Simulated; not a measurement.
# Ca2Rh6O8, r2SCAN: a self-consistent calculation at fixed positions

Program: an electronic-structure code (development build), plane waves with its own PAW datasets. The cell is a known structure type with other elements put in, at an estimated volume. It was generated, and needn't be a real material.

## Input

Lengths are in Å, energies in eV and positions fractional. Keys for the starting density, mixing and convergence are left out.

```yaml
crystal:
  lattice:
    - [5.730866, 0.0, 0.0]
    - [0.0, 5.730866, 0.0]
    - [0.0, 0.0, 5.730866]
  atoms:
    - { symbol: Ca, position: [0.0, 0.0, 0.0] }
    - { symbol: Ca, position: [0.5, 0.5, 0.5] }
    - { symbol: Rh, position: [0.25, 0.0, 0.5] }
    - { symbol: Rh, position: [0.5, 0.75, 0.0] }
    - { symbol: Rh, position: [0.75, 0.0, 0.5] }
    - { symbol: Rh, position: [0.5, 0.25, 0.0] }
    - { symbol: Rh, position: [0.0, 0.5, 0.75] }
    - { symbol: Rh, position: [0.0, 0.5, 0.25] }
    - { symbol: O, position: [0.25, 0.25, 0.25] }
    - { symbol: O, position: [0.25, 0.75, 0.75] }
    - { symbol: O, position: [0.75, 0.75, 0.25] }
    - { symbol: O, position: [0.75, 0.25, 0.75] }
    - { symbol: O, position: [0.75, 0.75, 0.75] }
    - { symbol: O, position: [0.75, 0.25, 0.25] }
    - { symbol: O, position: [0.25, 0.25, 0.75] }
    - { symbol: O, position: [0.25, 0.75, 0.25] }
kpoints:
  mp_grid: { grid: [3, 3, 3], shift: [0.5, 0.5, 0.5] }
magnetization:
  spin_polarized: false
scf:
  occupations: { method: fermi_dirac }
  lower_state_search: "off"
hamiltonian:
  pseudopotentials: { kind: paw }
  xc: r2scan
basis:
  ecutwfc: 500
```

## Result

- Free energy: -46685.8790 eV per cell, -2917.8674 eV per atom (its zero depends on the PAW datasets)
- Energy extrapolated to zero smearing: -46685.7143 eV per cell
- Valence electrons: 170
- k-points at the start of the run: 4
- Spin: not polarised

Electrons near each atom are the smooth valence density's integral over a sphere (radii in Å: Ca 1.40, Rh 1.40, O 0.95). The spheres may overlap, only waves up to 11 Å⁻¹ are summed, and the values aren't ionic charges.

| Atom | Electrons |
|---|---|
| Ca 1 | 8.57 |
| Ca 2 | 8.57 |
| Rh 3 | 16.49 |
| Rh 4 | 16.49 |
| Rh 5 | 16.49 |
| Rh 6 | 16.49 |
| Rh 7 | 16.49 |
| Rh 8 | 16.49 |
| O 9 | 5.74 |
| O 10 | 5.74 |
| O 11 | 5.74 |
| O 12 | 5.74 |
| O 13 | 5.74 |
| O 14 | 5.74 |
| O 15 | 5.74 |
| O 16 | 5.74 |

Long-wave Fourier components of the smooth valence density, as its integral over the cell times exp(-iG·r), in electrons:

| h k l | d, Å | Re | Im |
|---|---|---|---|
| 0 1 1 | 4.052 | -12.0 | 0.00 |
| 0 1 -1 | 4.052 | -12.0 | 0.00 |
| 1 0 1 | 4.052 | -12.0 | 0.00 |
| 1 0 -1 | 4.052 | -12.0 | 0.00 |
| 1 1 0 | 4.052 | -12.0 | 0.00 |
| 1 -1 0 | 4.052 | -12.0 | 0.00 |
| 0 0 2 | 2.865 | -2.81 | 0.00 |
| 0 2 0 | 2.865 | -2.81 | 0.00 |
| 2 0 0 | 2.865 | -2.81 | 0.00 |
| 0 1 2 | 2.563 | 36.7 | 0.00 |
| 0 1 -2 | 2.563 | 36.7 | 0.00 |
| 0 2 1 | 2.563 | -36.7 | 0.00 |
| 0 2 -1 | 2.563 | -36.7 | 0.00 |
| 1 0 2 | 2.563 | -36.7 | 0.00 |

This state isn't known to be the ground state.
